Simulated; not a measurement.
# O8TaRb3, PBE: a self-consistent calculation at fixed positions

Program: an electronic-structure code (development build), plane waves with its own PAW datasets. The cell is strained, with displaced atoms. It was generated, and needn't be a real material.

## Input

Lengths are in Å, energies in eV and positions fractional. Keys for the starting density, mixing and convergence are left out.

```yaml
crystal:
  lattice:
    - [-3.52432, 3.512448, 3.924733]
    - [3.663436, -3.621299, 4.141666]
    - [3.479379, 3.576359, -4.019961]
  atoms:
    - { symbol: O, position: [0.340241, 0.346593, 0.276254] }
    - { symbol: O, position: [0.671955, 0.931391, 0.994476] }
    - { symbol: O, position: [0.062509, 0.063397, 0.721949] }
    - { symbol: O, position: [0.938679, 0.665773, 0.01028] }
    - { symbol: Ta, position: [0.011734, 0.996476, 0.000467] }
    - { symbol: Rb, position: [0.48573, 0.512465, 0.998039] }
    - { symbol: O, position: [0.276207, 0.273525, 0.424571] }
    - { symbol: O, position: [0.73697, 0.154724, 0.008289] }
    - { symbol: O, position: [0.861313, 0.851971, 0.572849] }
    - { symbol: O, position: [0.161268, 0.74198, 0.00791] }
    - { symbol: Rb, position: [0.747046, 0.234621, 0.487809] }
    - { symbol: Rb, position: [0.246835, 0.745232, 0.487777] }
kpoints:
  mp_grid: { grid: [4, 4, 4], shift: [0.5, 0.0, 0.0] }
magnetization:
  spin_polarized: false
scf:
  occupations: { method: fermi_dirac }
  lower_state_search: "off"
hamiltonian:
  pseudopotentials: { kind: paw }
  xc: pbe
basis:
  ecutwfc: 420
```

## Result

- Free energy: -24268.7216 eV per cell, -2022.3935 eV per atom (its zero depends on the PAW datasets)
- Energy extrapolated to zero smearing: -24268.7215 eV per cell
- Valence electrons: 88
- k-points at the start of the run: 32
- Spin: not polarised

Electrons near each atom are the smooth valence density's integral over a sphere (radii in Å: O 0.95, Ta 1.40, Rb 1.40). The spheres may overlap, only waves up to 11 Å⁻¹ are summed, and the values aren't ionic charges.

| Atom | Electrons |
|---|---|
| O 1 | 5.83 |
| O 2 | 5.80 |
| O 3 | 5.97 |
| O 4 | 5.78 |
| Ta 5 | 11.29 |
| Rb 6 | 7.49 |
| O 7 | 5.81 |
| O 8 | 5.74 |
| O 9 | 5.93 |
| O 10 | 5.78 |
| Rb 11 | 7.50 |
| Rb 12 | 7.51 |

Long-wave Fourier components of the smooth valence density, as the integral over the cell of the density times exp(-iG·r), in electrons:

| h k l | d, Å | Re | Im |
|---|---|---|---|
| 0 1 0 | 5.437 | 13.1 | 1.06 |
| 0 1 -1 | 5.394 | 11.7 | 0.69 |
| 1 0 -1 | 5.256 | 12.0 | -0.60 |
| 1 0 0 | 5.253 | 12.8 | -1.51 |
| 1 -1 0 | 5.060 | 14.1 | 0.69 |
| 0 0 1 | 5.000 | 13.2 | -1.76 |
| 1 1 -1 | 4.030 | 0.65 | -1.01 |
| 1 -1 -1 | 3.570 | 3.27 | -1.12 |
| 1 -1 1 | 3.543 | 2.81 | 1.26 |
| 0 2 -1 | 3.221 | 14.1 | -17.0 |
| 1 1 0 | 3.146 | 16.0 | 17.8 |
| 1 1 -2 | 3.130 | 14.7 | 17.0 |
| 2 0 -1 | 3.088 | 12.0 | -17.6 |
| 1 -2 0 | 3.021 | -2.65 | 12.9 |

This state isn't known to be the ground state.
